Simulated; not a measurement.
# Tl2Tm2, PBE: a self-consistent calculation at fixed positions

Program: an electronic-structure code (development build), plane waves with its own PAW datasets. The cell matches entry 2310451 of the Crystallography Open Database, at 1.012 times its volume per atom.

## Input

Lengths are in Å, energies in eV and positions fractional. Keys for the starting density, mixing and convergence are left out.

```yaml
crystal:
  lattice:
    - [3.68522815, 0.0, 0.0]
    - [0.0, 3.68522815, 0.0]
    - [0.0, 0.0, 7.37045631]
  atoms:
    - { symbol: Tl, position: [0.0, 0.0, 0.0] }
    - { symbol: Tl, position: [0.0, 0.0, 0.5] }
    - { symbol: Tm, position: [0.5, 0.5, 0.25] }
    - { symbol: Tm, position: [0.5, 0.5, 0.75] }
  symmetry: { detect: false, time_reversal: true }
kpoints:
  mp_grid: { grid: [5, 5, 3], shift: [0.0, 0.0, 0.5] }
magnetization:
  spin_polarized: true
scf:
  occupations: { method: fermi_dirac }
  lower_state_search: "off"
hamiltonian:
  pseudopotentials: { kind: paw }
  xc: pbe
basis:
  ecutwfc: 420
```

## Result

- Free energy: -48712.9828 eV per cell, -12178.2457 eV per atom (its zero depends on the PAW datasets)
- Energy extrapolated to zero smearing: -48712.7449 eV per cell
- Valence electrons: 72
- k-points at the start of the run: 38
- Spin: collinear
- Total spin moment of the cell: about 2.7 μB

Electrons near each atom are the smooth valence density's integral over a sphere (radii in Å: Tl 1.40, Tm 1.40). The spheres may overlap, only waves up to 11 Å⁻¹ are summed, and the values aren't ionic charges. The spin moments are the program's own, from other spheres that don't overlap.

| Atom | Electrons | Spin moment, μB |
|---|---|---|
| Tl 1 | 11.43 | 0.01 |
| Tl 2 | 11.43 | 0.01 |
| Tm 3 | 20.90 | 1.30 |
| Tm 4 | 20.90 | 1.30 |

Long-wave Fourier components of the smooth valence density, as its integral over the cell times exp(-iG·r), in electrons:

| h k l | d, Å | Re | Im |
|---|---|---|---|
| 0 0 2 | 3.685 | -18.1 | 0.00 |
| 0 1 0 | 3.685 | -18.1 | 0.00 |
| 1 0 0 | 3.685 | -18.1 | 0.00 |
| 0 1 2 | 2.606 | 40.4 | 0.00 |
| 0 1 -2 | 2.606 | 40.4 | 0.00 |
| 1 0 2 | 2.606 | 40.4 | 0.00 |
| 1 0 -2 | 2.606 | 40.4 | 0.00 |
| 1 1 0 | 2.606 | 40.4 | 0.00 |
| 1 -1 0 | 2.606 | 40.4 | 0.00 |
| 1 1 2 | 2.128 | -16.5 | 0.00 |
| 1 1 -2 | 2.128 | -16.5 | 0.00 |
| 1 -1 2 | 2.128 | -16.5 | 0.00 |
| 1 -1 -2 | 2.128 | -16.5 | 0.00 |
| 0 0 4 | 1.843 | 27.7 | 0.00 |

This state isn't known to be the ground state. An open f shell has many self-consistent states, and a run often ends in a higher one.
